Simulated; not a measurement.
# F3KMn, HSE06: a self-consistent calculation at fixed positions

Program: an electronic-structure code (development build), plane waves with its own PAW datasets. The cell is strained, with displaced atoms. It was generated, and needn't be a real material.

## Input

Lengths are in Å, energies in eV and positions fractional. Keys for the starting density, mixing and convergence are left out.

```yaml
crystal:
  lattice:
    - [4.066295, -0.021104, -0.0312]
    - [-0.021104, 4.019148, -0.025357]
    - [-0.0312, -0.025357, 4.062522]
  atoms:
    - { symbol: F, position: [0.531892, 0.962266, 0.018289] }
    - { symbol: F, position: [0.951026, 0.475266, 0.076085] }
    - { symbol: F, position: [0.035566, 0.006786, 0.51606] }
    - { symbol: K, position: [0.545522, 0.526057, 0.533137] }
    - { symbol: Mn, position: [0.030446, 0.053211, 0.991551], spin: 4.5 }
kpoints:
  mp_grid: { grid: [3, 3, 3], shift: [0, 0, 0] }
magnetization:
  spin_polarized: true
scf:
  occupations: { method: fermi_dirac, width: 0.0144 }
hamiltonian:
  pseudopotentials: { kind: paw }
  xc: hse06
basis:
  ecutwfc: 420
```

## Result

The hybrid ran on the mesh above. Its free energy and density were then corrected to a 5×5×5 mesh, by adding the change that a PBE run showed between the two meshes.

- Free energy: -7866.1530 eV per cell, -1573.2306 eV per atom (its zero depends on the PAW datasets)
- Valence electrons: 45
- k-points at the start of the run: 14
- Spin: collinear
- Total spin moment of the cell: about 5.0 μB

Electrons near each atom are the smooth valence density's integral over a sphere (radii in Å: F 0.96, K 1.40, Mn 1.40). The spheres may overlap, only waves up to 11 Å⁻¹ are summed, and the values aren't ionic charges. The spin moments are the program's own, from other spheres that don't overlap.

| Atom | Electrons | Spin moment, μB |
|---|---|---|
| F 1 | 6.79 | 0.07 |
| F 2 | 6.85 | 0.09 |
| F 3 | 6.80 | 0.07 |
| K 4 | 7.86 | 0.00 |
| Mn 5 | 14.91 | 3.78 |

Long-wave Fourier components of the smooth valence density, as its integral over the cell times exp(-iG·r), in electrons:

| h k l | d, Å | Re | Im |
|---|---|---|---|
| 1 0 0 | 4.066 | 11.5 | 1.29 |
| 0 0 1 | 4.062 | 11.2 | -1.04 |
| 0 1 0 | 4.019 | 11.1 | -2.61 |
| 1 0 -1 | 2.896 | 7.74 | 2.16 |
| 0 1 -1 | 2.875 | 9.52 | -5.29 |
| 1 -1 0 | 2.873 | 9.87 | 1.35 |
| 1 0 1 | 2.852 | 9.27 | -1.19 |
| 1 1 0 | 2.843 | 8.00 | -11.2 |
| 0 1 1 | 2.839 | 9.01 | -1.38 |
| 1 1 -1 | 2.351 | -8.43 | -7.70 |
| 1 -1 -1 | 2.348 | -8.01 | -0.46 |
| 1 -1 1 | 2.344 | -7.95 | 8.26 |
| 1 1 1 | 2.308 | -8.79 | 0.41 |
| 2 0 0 | 2.033 | 20.6 | -5.57 |

This state isn't known to be the ground state.
